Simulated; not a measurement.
# MoF2, BLYP: a self-consistent calculation at fixed positions

Program: an electronic-structure code (development build), plane waves with its own PAW datasets. The system is an isolated atom, molecule or cluster in a periodic box.

## Input

Lengths are in Å, energies in eV and positions fractional. Keys for the starting density, mixing and convergence are left out.

```yaml
crystal:
  lattice:
    - [14.174375, 0.0, 0.0]
    - [0.0, 12.109379, 0.0]
    - [0.0, 0.0, 11.05939]
  atoms:
    - { symbol: Mo, position: [0.497895521, 0.502066632, 0.500106796] }
    - { symbol: F, position: [0.365132234, 0.427397767, 0.467975289] }
    - { symbol: F, position: [0.634867766, 0.572602233, 0.532024711] }
kpoints:
  mp_grid: { grid: [1, 1, 1], shift: [0.0, 0.0, 0.0] }
magnetization:
  spin_polarized: false
scf:
  occupations: { method: fermi_dirac, width: 0.018 }
  lower_state_search: "off"
hamiltonian:
  pseudopotentials: { kind: paw }
  xc: blyp
basis:
  ecutwfc: 420
```

## Result

- Free energy: -6585.4157 eV per cell, -2195.1386 eV per atom (its zero depends on the PAW datasets)
- Energy extrapolated to zero smearing: -6585.3822 eV per cell
- Valence electrons: 28
- k-points at the start of the run: 1
- Spin: not polarised

Electrons near each atom are the smooth valence density's integral over a sphere (radii in Å: Mo 1.40, F 0.96). The spheres may overlap, only waves up to 11 Å⁻¹ are summed, and the values aren't ionic charges.

| Atom | Electrons |
|---|---|
| Mo 1 | 12.00 |
| F 2 | 6.57 |
| F 3 | 6.57 |

Long-wave Fourier components of the smooth valence density, as its integral over the cell times exp(-iG·r), in electrons:

| h k l | d, Å | Re | Im |
|---|---|---|---|
| 1 0 0 | 14.174 | -22.5 | -0.16 |
| 0 1 0 | 12.109 | -25.7 | 0.17 |
| 0 0 1 | 11.059 | -26.7 | 0.01 |
| 1 1 0 | 9.207 | 16.2 | -0.01 |
| 1 -1 0 | 9.207 | 25.5 | 0.32 |
| 1 0 1 | 8.719 | 19.4 | 0.15 |
| 1 0 -1 | 8.719 | 23.6 | 0.17 |
| 0 1 1 | 8.166 | 23.3 | -0.17 |
| 0 1 -1 | 8.166 | 25.8 | -0.15 |
| 2 0 0 | 7.087 | 10.2 | 0.31 |
| 1 1 1 | 7.076 | -12.8 | 0.01 |
| 1 1 -1 | 7.076 | -18.1 | 0.00 |
| 1 -1 1 | 7.076 | -23.3 | -0.30 |
| 1 -1 -1 | 7.076 | -25.4 | -0.32 |

This state isn't known to be the ground state.
